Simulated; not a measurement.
# Mn2F4, LDA +U: a self-consistent calculation at fixed positions

Program: an electronic-structure code (development build), plane waves with its own PAW datasets. The cell is a known structure type with other elements put in, at an estimated volume. It was generated, and needn't be a real material.

## Input

Lengths are in Å, energies in eV and positions fractional. Keys for the starting density, mixing and convergence are left out.

```yaml
crystal:
  lattice:
    - [4.94328496, 0.0, 0.0]
    - [0.0, 4.94328496, 0.0]
    - [0.0, 0.0, 3.24947666]
  atoms:
    - { symbol: Mn, position: [0.0, 0.0, 0.0], spin: 5.0 }
    - { symbol: Mn, position: [0.5, 0.5, 0.5], spin: 5.0 }
    - { symbol: F, position: [0.304, 0.304, 0.0] }
    - { symbol: F, position: [0.696, 0.696, 0.0] }
    - { symbol: F, position: [0.804, 0.196, 0.5] }
    - { symbol: F, position: [0.196, 0.804, 0.5] }
kpoints:
  mp_grid: { grid: [4, 4, 6], shift: [0.5, 0.5, 0.5] }
magnetization:
  spin_polarized: true
scf:
  occupations: { method: fermi_dirac, width: 0.0131 }
  lower_state_search: full
hamiltonian:
  pseudopotentials: { kind: paw }
  xc: lda
  hubbard:
    projectors: all-electron-ortho-atomic
    sites: [{ species: Mn, l: d, u_eff: 5.55 }]
basis:
  ecutwfc: 420
```

## Result

- Free energy: -10857.4924 eV per cell, -1809.5821 eV per atom (its zero depends on the PAW datasets)
- Energy extrapolated to zero smearing: -10857.4924 eV per cell
- Valence electrons: 58
- k-points at the start of the run: 48 (the crystal's symmetry wasn't imposed)
- Spin: collinear
- Total spin moment of the cell: about 0.0 μB

Electrons near each atom are the smooth valence density's integral over a sphere (radii in Å: Mn 1.40, F 0.96). The spheres may overlap, only waves up to 11 Å⁻¹ are summed, and the values aren't ionic charges. The spin moments are the program's own, from other spheres that don't overlap.

| Atom | Electrons | Spin moment, μB |
|---|---|---|
| Mn 1 | 14.08 | -4.24 |
| Mn 2 | 14.08 | 4.24 |
| F 3 | 6.71 | 0.02 |
| F 4 | 6.71 | 0.02 |
| F 5 | 6.71 | -0.02 |
| F 6 | 6.71 | -0.02 |

Long-wave Fourier components of the smooth valence density, as its integral over the cell times exp(-iG·r), in electrons:

| h k l | d, Å | Re | Im |
|---|---|---|---|
| 1 1 0 | 3.495 | 24.8 | 0.00 |
| 1 -1 0 | 3.495 | 24.8 | 0.00 |
| 0 1 1 | 2.715 | 12.5 | 0.00 |
| 0 1 -1 | 2.715 | 12.5 | 0.00 |
| 1 0 1 | 2.715 | 12.5 | 0.00 |
| 1 0 -1 | 2.715 | 12.5 | 0.00 |
| 0 2 0 | 2.472 | 3.21 | 0.00 |
| 2 0 0 | 2.472 | 3.21 | 0.00 |
| 1 1 1 | 2.380 | -16.7 | 0.00 |
| 1 1 -1 | 2.380 | -16.7 | 0.00 |
| 1 -1 1 | 2.380 | 16.7 | 0.00 |
| 1 -1 -1 | 2.380 | 16.7 | 0.00 |
| 1 2 0 | 2.211 | 10.4 | 0.00 |
| 1 -2 0 | 2.211 | -10.4 | 0.00 |

This state isn't known to be the ground state.
